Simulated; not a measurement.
# Hf8O16, PBE +U: a self-consistent calculation at fixed positions

Program: an electronic-structure code (development build), plane waves with its own PAW datasets. The cell is a crystal's, with a point defect. It was generated, and needn't be a real material.

## Input

Lengths are in Å, energies in eV and positions fractional. Keys for the starting density, mixing and convergence are left out.

```yaml
crystal:
  lattice:
    - [0.0, 5.10612122, 5.10612122]
    - [5.10612122, 0.0, 5.10612122]
    - [5.10612122, 5.10612122, 0.0]
  atoms:
    - { symbol: Hf, position: [0.007104624, 0.007104624, 0.007104624] }
    - { symbol: Hf, position: [0.007104624, 0.007104624, 0.478686128] }
    - { symbol: Hf, position: [0.007104624, 0.478686128, 0.007104624] }
    - { symbol: Hf, position: [0.0, 0.5, 0.5] }
    - { symbol: Hf, position: [0.478686128, 0.007104624, 0.007104624] }
    - { symbol: Hf, position: [0.5, 0.0, 0.5] }
    - { symbol: Hf, position: [0.5, 0.5, 0.0] }
    - { symbol: Hf, position: [0.5, 0.5, 0.5] }
    - { symbol: O, position: [0.125, 0.125, 0.125] }
    - { symbol: O, position: [0.125, 0.125, 0.625] }
    - { symbol: O, position: [0.125, 0.625, 0.125] }
    - { symbol: O, position: [0.125, 0.625, 0.625] }
    - { symbol: O, position: [0.625, 0.125, 0.125] }
    - { symbol: O, position: [0.625, 0.125, 0.625] }
    - { symbol: O, position: [0.625, 0.625, 0.125] }
    - { symbol: O, position: [0.625, 0.625, 0.625] }
    - { symbol: O, position: [0.375, 0.375, 0.375] }
    - { symbol: O, position: [0.375, 0.375, 0.875] }
    - { symbol: O, position: [0.375, 0.875, 0.375] }
    - { symbol: O, position: [0.375, 0.875, 0.875] }
    - { symbol: O, position: [0.875, 0.375, 0.375] }
    - { symbol: O, position: [0.875, 0.375, 0.875] }
    - { symbol: O, position: [0.875, 0.875, 0.375] }
    - { symbol: O, position: [0.875, 0.875, 0.875], spin: 1.0 }
kpoints:
  mp_grid: { grid: [3, 3, 3], shift: [0.0, 0.0, 0.0] }
magnetization:
  spin_polarized: true
scf:
  occupations: { method: fermi_dirac }
hamiltonian:
  pseudopotentials: { kind: paw }
  xc: pbe
  hubbard:
    projectors: all-electron-ortho-atomic
    sites: [{ species: O, l: p, u_eff: 6.24 }]
basis:
  ecutwfc: 420
total_charge: 1
```

## Result

- Free energy: -134865.4172 eV per cell, -5619.3924 eV per atom (its zero depends on the PAW datasets)
- Energy extrapolated to zero smearing: -134865.4170 eV per cell
- Valence electrons: 303
- k-points at the start of the run: 14 (the crystal's symmetry wasn't imposed)
- Spin: collinear

Electrons near each atom are the smooth valence density's integral over a sphere (radii in Å: Hf 1.40, O 0.95). The spheres may overlap, only waves up to 11 Å⁻¹ are summed, and the values aren't ionic charges. The spin moments are the program's own, from other spheres that don't overlap.

| Atom | Electrons | Spin moment, μB |
|---|---|---|
| Hf 1 | 23.95 | 0.00 |
| Hf 2 | 23.95 | 0.00 |
| Hf 3 | 23.95 | 0.00 |
| Hf 4 | 23.89 | 0.00 |
| Hf 5 | 23.95 | 0.00 |
| Hf 6 | 23.89 | 0.00 |
| Hf 7 | 23.89 | 0.00 |
| Hf 8 | 23.89 | 0.00 |
| O 9 | 6.00 | 0.01 |
| O 10 | 5.86 | 0.00 |
| O 11 | 5.86 | 0.00 |
| O 12 | 5.84 | 0.09 |
| O 13 | 5.84 | 0.09 |
| O 14 | 5.86 | 0.00 |
| O 15 | 5.86 | 0.00 |
| O 16 | 5.88 | 0.00 |
| O 17 | 5.88 | 0.02 |
| O 18 | 5.90 | 0.00 |
| O 19 | 5.90 | 0.00 |
| O 20 | 5.89 | 0.00 |
| O 21 | 5.89 | 0.00 |
| O 22 | 5.90 | 0.00 |
| O 23 | 5.90 | 0.00 |
| O 24 | 5.58 | 0.77 |

Long-wave Fourier components of the smooth valence density, as its integral over the cell times exp(-iG·r), in electrons:

| h k l | d, Å | Re | Im |
|---|---|---|---|
| 0 0 1 | 5.896 | -0.05 | -6.12 |
| 0 1 0 | 5.896 | -0.05 | -6.12 |
| 1 0 0 | 5.896 | -0.05 | -6.12 |
| 1 1 1 | 5.896 | 0.05 | -6.12 |
| 0 1 1 | 5.106 | 0.00 | -7.76 |
| 1 0 1 | 5.106 | 0.00 | -7.92 |
| 1 1 0 | 5.106 | 0.00 | -7.92 |
| 0 1 -1 | 3.611 | 0.22 | 0.00 |
| 1 0 -1 | 3.611 | 0.40 | 0.00 |
| 1 1 2 | 3.611 | -0.40 | 0.00 |
| 1 2 1 | 3.611 | -0.40 | 0.00 |
| 1 -1 0 | 3.611 | 0.40 | 0.00 |
| 2 1 1 | 3.611 | -0.22 | 0.00 |
| 0 1 2 | 3.079 | -0.60 | -1.68 |

This state isn't known to be the ground state.
